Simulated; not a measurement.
# La2S4, a composed functional: a self-consistent calculation at fixed positions

Program: an electronic-structure code (development build), plane waves with its own PAW datasets. The cell is a known structure type with other elements put in, then strained and with its atoms displaced. It was generated, and needn't be a real material.

## Input

Lengths are in Å, energies in eV and positions fractional. Keys for the starting density, mixing and convergence are left out.

```yaml
crystal:
  lattice:
    - [0.003278, 3.992599, 4.122674]
    - [4.07512, -0.029643, 4.155595]
    - [4.07493, 4.025329, -0.029453]
  atoms:
    - { symbol: La, position: [0.996452, 0.00736, 0.988005] }
    - { symbol: La, position: [0.260551, 0.224101, 0.268982] }
    - { symbol: S, position: [0.634806, 0.627413, 0.639152] }
    - { symbol: S, position: [0.143286, 0.611945, 0.606374] }
    - { symbol: S, position: [0.635611, 0.606041, 0.103929] }
    - { symbol: S, position: [0.614934, 0.116543, 0.644165] }
kpoints:
  mp_grid: { grid: [4, 4, 4], shift: [0.0, 0.5, 0.0] }
magnetization:
  spin_polarized: false
scf:
  occupations: { method: fermi_dirac }
  lower_state_search: "off"
hamiltonian:
  pseudopotentials: { kind: paw }
  xc:
    exchange: { pbe: { weight: 1.0, kappa: 0.558, mu: 0.2411 } }
    correlation: lyp
basis:
  ecutwfc: 420
```

## Result

- Free energy: -16132.5369 eV per cell, -2688.7562 eV per atom (its zero depends on the PAW datasets)
- Energy extrapolated to zero smearing: -16132.4190 eV per cell
- Valence electrons: 46
- k-points at the start of the run: 32
- Spin: not polarised

Electrons near each atom are the smooth valence density's integral over a sphere (radii in Å: La 1.40, S 1.32). The spheres may overlap, only waves up to 11 Å⁻¹ are summed, and the values aren't ionic charges.

| Atom | Electrons |
|---|---|
| La 1 | 8.21 |
| La 2 | 8.20 |
| S 3 | 5.18 |
| S 4 | 5.16 |
| S 5 | 5.18 |
| S 6 | 5.17 |

Long-wave Fourier components of the smooth valence density, as its integral over the cell times exp(-iG·r), in electrons:

| h k l | d, Å | Re | Im |
|---|---|---|---|
| 0 1 0 | 4.738 | 1.49 | -1.45 |
| 0 0 1 | 4.738 | 0.59 | 0.49 |
| 1 1 1 | 4.693 | 2.21 | -0.20 |
| 1 0 0 | 4.688 | 0.10 | -0.71 |
| 1 1 0 | 4.154 | -0.35 | -0.76 |
| 0 1 1 | 4.073 | -0.30 | -0.12 |
| 1 0 1 | 4.023 | -0.96 | 1.78 |
| 0 1 -1 | 2.912 | 7.30 | 0.23 |
| 1 2 1 | 2.909 | 7.34 | 2.02 |
| 1 0 -1 | 2.907 | 7.44 | 1.60 |
| 2 1 1 | 2.868 | 7.23 | 0.95 |
| 1 1 2 | 2.864 | 7.20 | -0.06 |
| 1 -1 0 | 2.861 | 7.06 | -0.70 |
| 1 2 0 | 2.504 | 4.38 | 5.35 |

This state isn't known to be the ground state.
